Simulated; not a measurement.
# Sc2Nb6, r2SCAN: a self-consistent calculation at fixed positions

Program: an electronic-structure code (development build), plane waves with its own PAW datasets. The cell is a known structure type with other elements put in, at an estimated volume. It was generated, and needn't be a real material.

## Input

Lengths are in Å, energies in eV and positions fractional. Keys for the starting density, mixing and convergence are left out.

```yaml
crystal:
  lattice:
    - [2.868441, 4.968285, 0.0]
    - [-2.868441, 4.968285, 0.0]
    - [0.0, 0.0, 4.398277]
  atoms:
    - { symbol: Sc, position: [0.3333, 0.3334, 0.25] }
    - { symbol: Sc, position: [0.6666, 0.6667, 0.75] }
    - { symbol: Nb, position: [0.833, 0.833, 0.25] }
    - { symbol: Nb, position: [0.167, 0.666, 0.75] }
    - { symbol: Nb, position: [0.334, 0.833, 0.25] }
    - { symbol: Nb, position: [0.167, 0.167, 0.75] }
    - { symbol: Nb, position: [0.833, 0.334, 0.25] }
    - { symbol: Nb, position: [0.666, 0.167, 0.75] }
kpoints:
  mp_grid: { grid: [4, 4, 4], shift: [0.0, 0.0, 0.5] }
magnetization:
  spin_polarized: false
scf:
  occupations: { method: fermi_dirac }
  lower_state_search: "off"
hamiltonian:
  pseudopotentials: { kind: paw }
  xc: r2scan
basis:
  ecutwfc: 500
```

## Result

- Free energy: -31657.2150 eV per cell, -3957.1519 eV per atom (its zero depends on the PAW datasets)
- Energy extrapolated to zero smearing: -31657.0873 eV per cell
- Valence electrons: 100
- k-points at the start of the run: 14
- Spin: not polarised

Electrons near each atom are the smooth valence density's integral over a sphere (radii in Å: Sc 1.40, Nb 1.40). The spheres may overlap, only waves up to 11 Å⁻¹ are summed, and the values aren't ionic charges.

| Atom | Electrons |
|---|---|
| Sc 1 | 10.24 |
| Sc 2 | 10.24 |
| Nb 3 | 11.83 |
| Nb 4 | 11.83 |
| Nb 5 | 11.83 |
| Nb 6 | 11.83 |
| Nb 7 | 11.83 |
| Nb 8 | 11.83 |

Long-wave Fourier components of the smooth valence density, as its integral over the cell times exp(-iG·r), in electrons:

| h k l | d, Å | Re | Im |
|---|---|---|---|
| 0 1 0 | 4.968 | 1.19 | 0.00 |
| 1 0 0 | 4.968 | 1.19 | 0.00 |
| 1 1 0 | 4.968 | 1.19 | 0.00 |
| 0 1 1 | 3.293 | 1.19 | 0.00 |
| 0 1 -1 | 3.293 | -1.19 | 0.00 |
| 1 0 1 | 3.293 | 1.19 | 0.00 |
| 1 0 -1 | 3.293 | -1.19 | 0.00 |
| 1 1 1 | 3.293 | -1.19 | 0.00 |
| 1 1 -1 | 3.293 | 1.19 | 0.00 |
| 1 -1 0 | 2.868 | -0.78 | 0.01 |
| 1 2 0 | 2.868 | -0.78 | 0.00 |
| 2 1 0 | 2.868 | -0.78 | 0.00 |
| 0 2 0 | 2.484 | -21.5 | 0.00 |
| 2 0 0 | 2.484 | -21.5 | 0.00 |

This state isn't known to be the ground state.
